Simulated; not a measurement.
# Fe2Se2, r2SCAN with spin-orbit coupling: a self-consistent calculation at fixed positions

Program: an electronic-structure code (development build), plane waves with its own PAW datasets. The cell is strained, with displaced atoms. It was generated, and needn't be a real material.

## Input

Lengths are in Å, energies in eV and positions fractional. Keys for the starting density, mixing and convergence are left out.

```yaml
crystal:
  lattice:
    - [1.766064, 3.027983, -0.027463]
    - [-1.753623, 3.0208, -0.011135]
    - [-0.02655, -0.036236, 5.794999]
  atoms:
    - { symbol: Fe, position: [0.062709, 0.936609, 0.938653], spin: 4, spin_axis: [-0.00458, -0.00625, 0.99997] }
    - { symbol: Fe, position: [0.00873, 0.063417, 0.501891], spin: -4, spin_axis: [-0.00458, -0.00625, 0.99997] }
    - { symbol: Se, position: [0.281529, 0.453584, 0.203569] }
    - { symbol: Se, position: [0.690141, 0.760611, 0.734961] }
kpoints:
  mp_grid: { grid: [6, 6, 3], shift: [0.5, 0.5, 0.0] }
magnetization:
  noncollinear: true
  spin_orbit: true
scf:
  occupations: { method: fermi_dirac }
hamiltonian:
  pseudopotentials: { kind: paw_fr }
  xc: r2scan
basis:
  ecutwfc: 500
```

## Result

- Free energy: -19918.0476 eV per cell, -4979.5119 eV per atom (its zero depends on the PAW datasets)
- Energy extrapolated to zero smearing: -19918.0083 eV per cell
- Valence electrons: 64
- k-points at the start of the run: 108
- Spin: spinor wavefunctions
- Total spin moment of the cell: about (0.0, 0.0, -0.1) μB

Electrons near each atom are the smooth valence density's integral over a sphere (radii in Å: Fe 1.40, Se 1.40). The spheres may overlap, only waves up to 11 Å⁻¹ are summed, and the values aren't ionic charges. The spin moments are the program's own, under a smooth weight round each atom that overlaps its neighbours', so an atom can show some of a neighbour's spin and they needn't add up to the total.

| Atom | Electrons | Spin moment (x, y, z), μB |
|---|---|---|
| Fe 1 | 16.35 | -0.01, -0.01, 2.48 |
| Fe 2 | 15.59 | 0.01, 0.02, -2.78 |
| Se 3 | 15.37 | 0.00, 0.00, 0.12 |
| Se 4 | 15.77 | 0.00, 0.00, 0.06 |

Long-wave Fourier components of the smooth valence density, as the integral over the cell of the density times exp(-iG·r), in electrons:

| h k l | d, Å | Re | Im |
|---|---|---|---|
| 0 0 1 | 5.795 | 1.71 | 6.11 |
| 1 0 0 | 3.047 | 15.9 | -5.63 |
| 0 1 0 | 3.037 | 11.4 | 7.96 |
| 1 1 0 | 3.024 | 10.3 | 2.69 |
| 0 0 2 | 2.897 | -0.22 | -0.39 |
| 1 0 -1 | 2.713 | 15.6 | -9.12 |
| 1 1 -1 | 2.695 | -11.8 | 12.5 |
| 0 1 1 | 2.692 | -17.9 | 20.1 |
| 0 1 -1 | 2.688 | 10.8 | -7.58 |
| 1 0 1 | 2.681 | -19.0 | -4.87 |
| 1 1 1 | 2.667 | 13.6 | 3.43 |
| 1 0 -2 | 2.115 | 19.7 | -10.6 |
| 1 1 -2 | 2.105 | 18.8 | -16.0 |
| 0 1 2 | 2.098 | 17.6 | 2.70 |

This state isn't known to be the ground state.
